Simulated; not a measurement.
# P4Cu2Y2, PBE: a self-consistent calculation at fixed positions

Program: an electronic-structure code (development build), plane waves with its own PAW datasets. The cell is strained, with displaced atoms. It was generated, and needn't be a real material.

## Input

Lengths are in Å, energies in eV and positions fractional. Keys for the starting density, mixing and convergence are left out.

```yaml
crystal:
  lattice:
    - [2.727001, 2.755511, 0.006252]
    - [2.662427, -2.691626, -0.0137]
    - [0.013648, -0.036171, -9.9644]
  atoms:
    - { symbol: P, position: [0.236246, 0.250575, 0.000928] }
    - { symbol: P, position: [0.751251, 0.762433, 0.001902] }
    - { symbol: Cu, position: [0.252016, 0.229974, 0.502098] }
    - { symbol: Cu, position: [0.751745, 0.735134, 0.502574] }
    - { symbol: "Y", position: [0.247095, 0.754986, 0.76258] }
    - { symbol: "Y", position: [0.743658, 0.2543, 0.233618] }
    - { symbol: P, position: [0.248342, 0.764311, 0.341919] }
    - { symbol: P, position: [0.769183, 0.263867, 0.65357] }
kpoints:
  mp_grid: { grid: [5, 5, 2], shift: [0.0, 0.5, 0.0] }
magnetization:
  spin_polarized: false
scf:
  occupations: { method: fermi_dirac }
  lower_state_search: "off"
hamiltonian:
  pseudopotentials: { kind: paw }
  xc: pbe
basis:
  ecutwfc: 420
```

## Result

- Free energy: -23977.3290 eV per cell, -2997.1661 eV per atom (its zero depends on the PAW datasets)
- Energy extrapolated to zero smearing: -23977.3049 eV per cell
- Valence electrons: 80
- k-points at the start of the run: 26
- Spin: not polarised

Electrons near each atom are the smooth valence density's integral over a sphere (radii in Å: P 1.39, Cu 1.40, Y 1.40). The spheres may overlap, only waves up to 11 Å⁻¹ are summed, and the values aren't ionic charges.

| Atom | Electrons |
|---|---|
| P 1 | 4.29 |
| P 2 | 4.30 |
| Cu 3 | 18.74 |
| Cu 4 | 18.74 |
| Y 5 | 8.85 |
| Y 6 | 8.85 |
| P 7 | 4.65 |
| P 8 | 4.72 |

Long-wave Fourier components of the smooth valence density, as its integral over the cell times exp(-iG·r), in electrons:

| h k l | d, Å | Re | Im |
|---|---|---|---|
| 0 0 1 | 9.964 | -31.1 | 0.41 |
| 0 0 2 | 4.982 | 22.5 | -1.58 |
| 1 0 0 | 3.877 | 0.45 | -0.01 |
| 0 1 0 | 3.786 | 0.75 | 0.04 |
| 1 0 -1 | 3.617 | -8.29 | -0.49 |
| 1 0 1 | 3.609 | 8.37 | 0.73 |
| 0 1 1 | 3.547 | -8.64 | -0.17 |
| 0 1 -1 | 3.530 | 7.95 | -0.15 |
| 0 0 3 | 3.321 | -25.0 | 1.32 |
| 1 0 -2 | 3.064 | -5.34 | 0.30 |
| 1 0 2 | 3.055 | 5.63 | 0.00 |
| 0 1 2 | 3.025 | -4.57 | 0.26 |
| 0 1 -2 | 3.004 | 5.62 | -0.43 |
| 1 -1 0 | 2.723 | 18.3 | -3.79 |

This state isn't known to be the ground state.
